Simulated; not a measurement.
# Tb2Hg2, PBE +U: a self-consistent calculation at fixed positions

Program: an electronic-structure code (development build), plane waves with its own PAW datasets. The cell matches entry 1523866 of the Crystallography Open Database, at 1.005 times its volume per atom.

## Input

Lengths are in Å, energies in eV and positions fractional. Keys for the starting density, mixing and convergence are left out.

```yaml
crystal:
  lattice:
    - [3.6959439, 0.0, 0.0]
    - [0.0, 3.6959439, 0.0]
    - [0.0, 0.0, 7.3918878]
  atoms:
    - { symbol: Tb, position: [0.5, 0.5, 0.25] }
    - { symbol: Tb, position: [0.5, 0.5, 0.75] }
    - { symbol: Hg, position: [0.0, 0.0, 0.0] }
    - { symbol: Hg, position: [0.0, 0.0, 0.5] }
kpoints:
  mp_grid: { grid: [5, 5, 3], shift: [0.5, 0.5, 0.0] }
magnetization:
  spin_polarized: true
scf:
  occupations: { method: fermi_dirac, width: 0.0924 }
hamiltonian:
  pseudopotentials: { kind: paw }
  xc: pbe
  hubbard:
    projectors: all-electron-ortho-atomic
    sites: [{ species: Tb, l: f, u_eff: 5.76 }]
basis:
  ecutwfc: 420
```

## Result

- Free energy: -47515.6992 eV per cell, -11878.9248 eV per atom (its zero depends on the PAW datasets)
- Energy extrapolated to zero smearing: -47515.6585 eV per cell
- Valence electrons: 78
- k-points at the start of the run: 38 (the crystal's symmetry wasn't imposed)
- Spin: collinear
- Total spin moment of the cell: about 13.4 μB

Electrons near each atom are the smooth valence density's integral over a sphere (radii in Å: Tb 1.40, Hg 1.40). The spheres may overlap, only waves up to 11 Å⁻¹ are summed, and the values aren't ionic charges. The spin moments are the program's own, from other spheres that don't overlap.

| Atom | Electrons | Spin moment, μB |
|---|---|---|
| Tb 1 | 16.68 | 6.31 |
| Tb 2 | 16.68 | 6.31 |
| Hg 3 | 18.69 | 0.04 |
| Hg 4 | 18.69 | 0.04 |

Long-wave Fourier components of the smooth valence density, as its integral over the cell times exp(-iG·r), in electrons:

| h k l | d, Å | Re | Im |
|---|---|---|---|
| 0 0 2 | 3.696 | 2.65 | 0.00 |
| 0 1 0 | 3.696 | 2.65 | 0.00 |
| 1 0 0 | 3.696 | 2.65 | 0.00 |
| 0 1 2 | 2.613 | 42.2 | 0.00 |
| 0 1 -2 | 2.613 | 42.2 | 0.00 |
| 1 0 2 | 2.613 | 42.2 | 0.00 |
| 1 0 -2 | 2.613 | 42.2 | 0.00 |
| 1 1 0 | 2.613 | 42.2 | 0.00 |
| 1 -1 0 | 2.613 | 42.2 | 0.00 |
| 1 1 2 | 2.134 | 0.37 | 0.00 |
| 1 1 -2 | 2.134 | 0.37 | 0.00 |
| 1 -1 2 | 2.134 | 0.37 | 0.00 |
| 1 -1 -2 | 2.134 | 0.37 | 0.00 |
| 0 0 4 | 1.848 | 27.0 | 0.00 |

This state isn't known to be the ground state. An open f shell has many self-consistent states, and a run often ends in a higher one.
